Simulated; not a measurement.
# Co2O6Bi2, PBE +U: a self-consistent calculation at fixed positions

Program: an electronic-structure code (development build), plane waves with its own PAW datasets. The cell is a known structure type with other elements put in, at an estimated volume. It was generated, and needn't be a real material.

## Input

Lengths are in Å, energies in eV and positions fractional. Keys for the starting density, mixing and convergence are left out.

```yaml
crystal:
  lattice:
    - [3.99400244, 0.0, 0.0]
    - [0.0, 3.99400244, 0.0]
    - [0.0, 0.0, 7.98800489]
  atoms:
    - { symbol: Co, position: [0.0, 0.0, 0.0], spin: 3.0 }
    - { symbol: Co, position: [0.0, 0.0, 0.5], spin: 3.0 }
    - { symbol: O, position: [0.5, 0.0, 0.0] }
    - { symbol: O, position: [0.5, 0.0, 0.5] }
    - { symbol: O, position: [0.0, 0.5, 0.0] }
    - { symbol: O, position: [0.0, 0.5, 0.5] }
    - { symbol: O, position: [0.0, 0.0, 0.25] }
    - { symbol: O, position: [0.0, 0.0, 0.75] }
    - { symbol: Bi, position: [0.5, 0.5, 0.25] }
    - { symbol: Bi, position: [0.5, 0.5, 0.75] }
kpoints:
  mp_grid: { grid: [5, 5, 3], shift: [0.0, 0.0, 0.5] }
magnetization:
  spin_polarized: true
scf:
  occupations: { method: fermi_dirac, width: 0.0259 }
hamiltonian:
  pseudopotentials: { kind: paw }
  xc: pbe
  hubbard:
    sites: [{ species: Co, l: d, u_eff: 2.27 }]
    projectors: all-electron-ortho-atomic
basis:
  ecutwfc: 420
```

## Result

- Free energy: -38440.7672 eV per cell, -3844.0767 eV per atom (its zero depends on the PAW datasets)
- Energy extrapolated to zero smearing: -38440.7647 eV per cell
- Valence electrons: 100
- k-points at the start of the run: 38 (the crystal's symmetry wasn't imposed)
- Spin: collinear
- Total spin moment of the cell: about 4.0 μB

Electrons near each atom are the smooth valence density's integral over a sphere (radii in Å: Co 1.39, O 0.95, Bi 1.40). The spheres may overlap, only waves up to 11 Å⁻¹ are summed, and the values aren't ionic charges. The spin moments are the program's own, from other spheres that don't overlap.

| Atom | Electrons | Spin moment, μB |
|---|---|---|
| Co 1 | 16.94 | 1.93 |
| Co 2 | 16.94 | 1.93 |
| O 3 | 5.57 | -0.03 |
| O 4 | 5.57 | -0.03 |
| O 5 | 5.57 | -0.02 |
| O 6 | 5.57 | -0.02 |
| O 7 | 5.57 | -0.04 |
| O 8 | 5.57 | -0.04 |
| Bi 9 | 12.30 | 0.01 |
| Bi 10 | 12.30 | 0.01 |

Long-wave Fourier components of the smooth valence density, as the integral over the cell of the density times exp(-iG·r), in electrons:

| h k l | d, Å | Re | Im |
|---|---|---|---|
| 0 0 2 | 3.994 | 18.3 | 0.00 |
| 0 1 0 | 3.994 | 18.3 | 0.00 |
| 1 0 0 | 3.994 | 18.3 | 0.00 |
| 1 0 1 | 3.572 | 0.02 | 0.00 |
| 1 0 -1 | 3.572 | -0.02 | 0.00 |
| 0 1 2 | 2.824 | 29.9 | 0.00 |
| 0 1 -2 | 2.824 | 30.1 | 0.00 |
| 1 0 2 | 2.824 | 30.0 | 0.00 |
| 1 0 -2 | 2.824 | 30.0 | 0.00 |
| 1 1 0 | 2.824 | 30.0 | 0.00 |
| 1 -1 0 | 2.824 | 30.0 | 0.00 |
| 1 1 1 | 2.663 | -0.03 | 0.00 |
| 1 1 -1 | 2.663 | -0.05 | 0.00 |
| 1 -1 1 | 2.663 | 0.05 | 0.00 |

This state isn't known to be the ground state.
